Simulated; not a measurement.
# CuAg2S2, PBE: a self-consistent calculation at fixed positions

Program: an electronic-structure code (development build), plane waves with its own PAW datasets. The cell is a crystal's, with a point defect. It was generated, and needn't be a real material.

## Input

Lengths are in Å, energies in eV and positions fractional. Keys for the starting density, mixing and convergence are left out.

```yaml
crystal:
  lattice:
    - [2.065212, 3.326038, 0.056465]
    - [2.105042, -3.35047, -0.131972]
    - [0.148205, -0.226882, -7.899455]
  atoms:
    - { symbol: Cu, position: [0.435757, 0.556066, 0.752753] }
    - { symbol: Ag, position: [0.982385, 0.025636, 0.485535] }
    - { symbol: Ag, position: [0.00108, 0.019657, 0.002] }
    - { symbol: S, position: [0.79522, 0.219952, 0.752376] }
    - { symbol: S, position: [0.224822, 0.76252, 0.257015] }
kpoints:
  mp_grid: { grid: [5, 5, 3], shift: [0.5, 0.5, 0.0] }
magnetization:
  spin_polarized: false
scf:
  occupations: { method: fermi_dirac }
  lower_state_search: "off"
hamiltonian:
  pseudopotentials: { kind: paw }
  xc: pbe
basis:
  ecutwfc: 420
```

## Result

- Free energy: -23609.8675 eV per cell, -4721.9735 eV per atom (its zero depends on the PAW datasets)
- Energy extrapolated to zero smearing: -23609.7981 eV per cell
- Valence electrons: 69
- k-points at the start of the run: 38
- Spin: not polarised

Electrons near each atom are the smooth valence density's integral over a sphere (radii in Å: Cu 1.40, Ag 1.40, S 1.32). The spheres may overlap, only waves up to 11 Å⁻¹ are summed, and the values aren't ionic charges.

| Atom | Electrons |
|---|---|
| Cu 1 | 18.57 |
| Ag 2 | 17.90 |
| Ag 3 | 18.02 |
| S 4 | 5.49 |
| S 5 | 5.08 |

Long-wave Fourier components of the smooth valence density, as its integral over the cell times exp(-iG·r), in electrons:

| h k l | d, Å | Re | Im |
|---|---|---|---|
| 0 0 1 | 7.886 | 0.23 | 16.2 |
| 0 0 2 | 3.943 | 5.80 | 3.31 |
| 0 1 0 | 3.551 | 14.0 | 1.41 |
| 1 0 0 | 3.518 | 15.0 | -4.72 |
| 1 -1 0 | 3.334 | 31.8 | 16.3 |
| 0 1 1 | 3.314 | 0.41 | -14.8 |
| 1 0 1 | 3.214 | 0.28 | -16.2 |
| 1 0 -1 | 3.212 | -0.54 | 13.2 |
| 0 1 -1 | 3.166 | -0.37 | 15.3 |
| 1 -1 -1 | 3.135 | 12.5 | -11.4 |
| 1 -1 1 | 3.010 | -10.8 | 7.87 |
| 0 1 2 | 2.723 | 35.5 | -6.65 |
| 0 0 3 | 2.629 | -0.14 | -17.1 |
| 1 0 2 | 2.626 | 34.2 | 7.86 |

This state isn't known to be the ground state.
